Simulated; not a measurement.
# TmHo2Si2, PBE: a self-consistent calculation at fixed positions

Program: an electronic-structure code (development build), plane waves with its own PAW datasets. The cell is a known structure type with other elements put in, at an estimated volume. It was generated, and needn't be a real material.

## Input

Lengths are in Å, energies in eV and positions fractional. Keys for the starting density, mixing and convergence are left out.

```yaml
crystal:
  lattice:
    - [0.0, 4.50092085, 0.0]
    - [4.50092085, 0.0, 0.0]
    - [2.25045992, 2.25045992, -5.4268056]
  atoms:
    - { symbol: Tm, position: [0.0, 0.0, 0.0] }
    - { symbol: Ho, position: [0.75, 0.25, 0.5] }
    - { symbol: Ho, position: [0.25, 0.75, 0.5] }
    - { symbol: Si, position: [0.375, 0.375, 0.25] }
    - { symbol: Si, position: [0.625, 0.625, 0.75] }
kpoints:
  mp_grid: { grid: [4, 4, 4], shift: [0.0, 0.0, 0.5] }
magnetization:
  spin_polarized: true
scf:
  occupations: { method: fermi_dirac, width: 0.0106 }
hamiltonian:
  pseudopotentials: { kind: paw }
  xc: pbe
basis:
  ecutwfc: 420
```

## Result

- Free energy: -36821.6692 eV per cell, -7364.3338 eV per atom (its zero depends on the PAW datasets)
- Energy extrapolated to zero smearing: -36821.6678 eV per cell
- Valence electrons: 73
- k-points at the start of the run: 32 (the crystal's symmetry wasn't imposed)
- Spin: collinear
- Total spin moment of the cell: about 8.9 μB

Electrons near each atom are the smooth valence density's integral over a sphere (radii in Å: Tm 1.40, Ho 1.40, Si 1.40). The spheres may overlap, only waves up to 11 Å⁻¹ are summed, and the values aren't ionic charges. The spin moments are the program's own, from other spheres that don't overlap.

| Atom | Electrons | Spin moment, μB |
|---|---|---|
| Tm 1 | 20.74 | 1.34 |
| Ho 2 | 19.22 | 3.72 |
| Ho 3 | 19.22 | 3.72 |
| Si 4 | 3.55 | 0.01 |
| Si 5 | 3.55 | 0.01 |

Long-wave Fourier components of the smooth valence density, as its integral over the cell times exp(-iG·r), in electrons:

| h k l | d, Å | Re | Im |
|---|---|---|---|
| 0 0 1 | 5.427 | -15.9 | 0.00 |
| 0 1 0 | 4.158 | 15.3 | 0.00 |
| 1 0 0 | 4.158 | 15.3 | 0.00 |
| 0 1 1 | 4.158 | 15.3 | 0.00 |
| 1 0 1 | 4.158 | 15.3 | 0.00 |
| 1 -1 0 | 3.183 | -9.13 | 0.00 |
| 1 1 1 | 3.183 | -9.13 | 0.00 |
| 0 1 -1 | 2.820 | 16.6 | 0.00 |
| 1 0 -1 | 2.820 | 16.6 | 0.00 |
| 0 1 2 | 2.820 | 16.6 | 0.00 |
| 1 0 2 | 2.820 | 16.6 | 0.00 |
| 1 1 0 | 2.745 | 40.1 | 0.00 |
| 1 -1 1 | 2.745 | 40.1 | 0.00 |
| 1 -1 -1 | 2.745 | 40.1 | 0.00 |

This state isn't known to be the ground state. An open f shell has many self-consistent states, and a run often ends in a higher one.
